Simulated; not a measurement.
# Cl6Sc2Cs2, r2SCAN: a self-consistent calculation at fixed positions

Program: an electronic-structure code (development build), plane waves with its own PAW datasets. The cell is strained, with displaced atoms. It was generated, and needn't be a real material.

## Input

Lengths are in Å, energies in eV and positions fractional. Keys for the starting density, mixing and convergence are left out.

```yaml
crystal:
  lattice:
    - [7.294524, 0.002719, 0.05526]
    - [-3.644907, 6.347346, -0.074867]
    - [0.045449, -0.04486, 5.958078]
  atoms:
    - { symbol: Cl, position: [0.179884, 0.843001, 0.289407] }
    - { symbol: Cl, position: [0.294975, 0.108184, 0.776515] }
    - { symbol: Cl, position: [0.190293, 0.311238, 0.206731] }
    - { symbol: Cl, position: [0.847935, 0.160111, 0.731929] }
    - { symbol: Cl, position: [0.688559, 0.841211, 0.225252] }
    - { symbol: Cl, position: [0.830854, 0.663799, 0.699969] }
    - { symbol: Sc, position: [0.007217, 0.975181, 0.980777] }
    - { symbol: Sc, position: [0.986554, 0.963055, 0.494398] }
    - { symbol: Cs, position: [0.326498, 0.682602, 0.730868] }
    - { symbol: Cs, position: [0.670547, 0.313313, 0.24238] }
kpoints:
  mp_grid: { grid: [3, 3, 3], shift: [0.0, 0.5, 0.5] }
magnetization:
  spin_polarized: false
scf:
  occupations: { method: fermi_dirac }
  lower_state_search: "off"
hamiltonian:
  pseudopotentials: { kind: paw }
  xc: r2scan
basis:
  ecutwfc: 500
```

## Result

- Free energy: -22175.5569 eV per cell, -2217.5557 eV per atom (its zero depends on the PAW datasets)
- Energy extrapolated to zero smearing: -22175.4795 eV per cell
- Valence electrons: 82
- k-points at the start of the run: 14
- Spin: not polarised

Electrons near each atom are the smooth valence density's integral over a sphere (radii in Å: Cl 1.28, Sc 1.40, Cs 1.40). The spheres may overlap, only waves up to 11 Å⁻¹ are summed, and the values aren't ionic charges.

| Atom | Electrons |
|---|---|
| Cl 1 | 6.34 |
| Cl 2 | 6.41 |
| Cl 3 | 6.27 |
| Cl 4 | 6.28 |
| Cl 5 | 6.32 |
| Cl 6 | 6.36 |
| Sc 7 | 9.96 |
| Sc 8 | 9.97 |
| Cs 9 | 6.69 |
| Cs 10 | 6.68 |

Long-wave Fourier components of the smooth valence density, as its integral over the cell times exp(-iG·r), in electrons:

| h k l | d, Å | Re | Im |
|---|---|---|---|
| 0 1 0 | 6.348 | 22.2 | 4.30 |
| 1 0 0 | 6.327 | 19.7 | -0.80 |
| 1 -1 0 | 6.322 | 17.9 | -4.45 |
| 0 0 1 | 5.957 | -1.00 | 0.79 |
| 1 -1 1 | 4.381 | 1.65 | 0.91 |
| 0 1 -1 | 4.377 | 2.94 | -5.67 |
| 1 0 1 | 4.350 | -0.51 | 0.30 |
| 1 0 -1 | 4.325 | -2.57 | -5.08 |
| 0 1 1 | 4.312 | -1.66 | -3.32 |
| 1 -1 -1 | 4.292 | 2.26 | 2.39 |
| 1 1 0 | 3.662 | 14.6 | 0.64 |
| 1 -2 0 | 3.659 | 12.8 | -5.27 |
| 2 -1 0 | 3.647 | 13.6 | -2.12 |
| 0 2 0 | 3.174 | -0.51 | 4.11 |

This state isn't known to be the ground state.
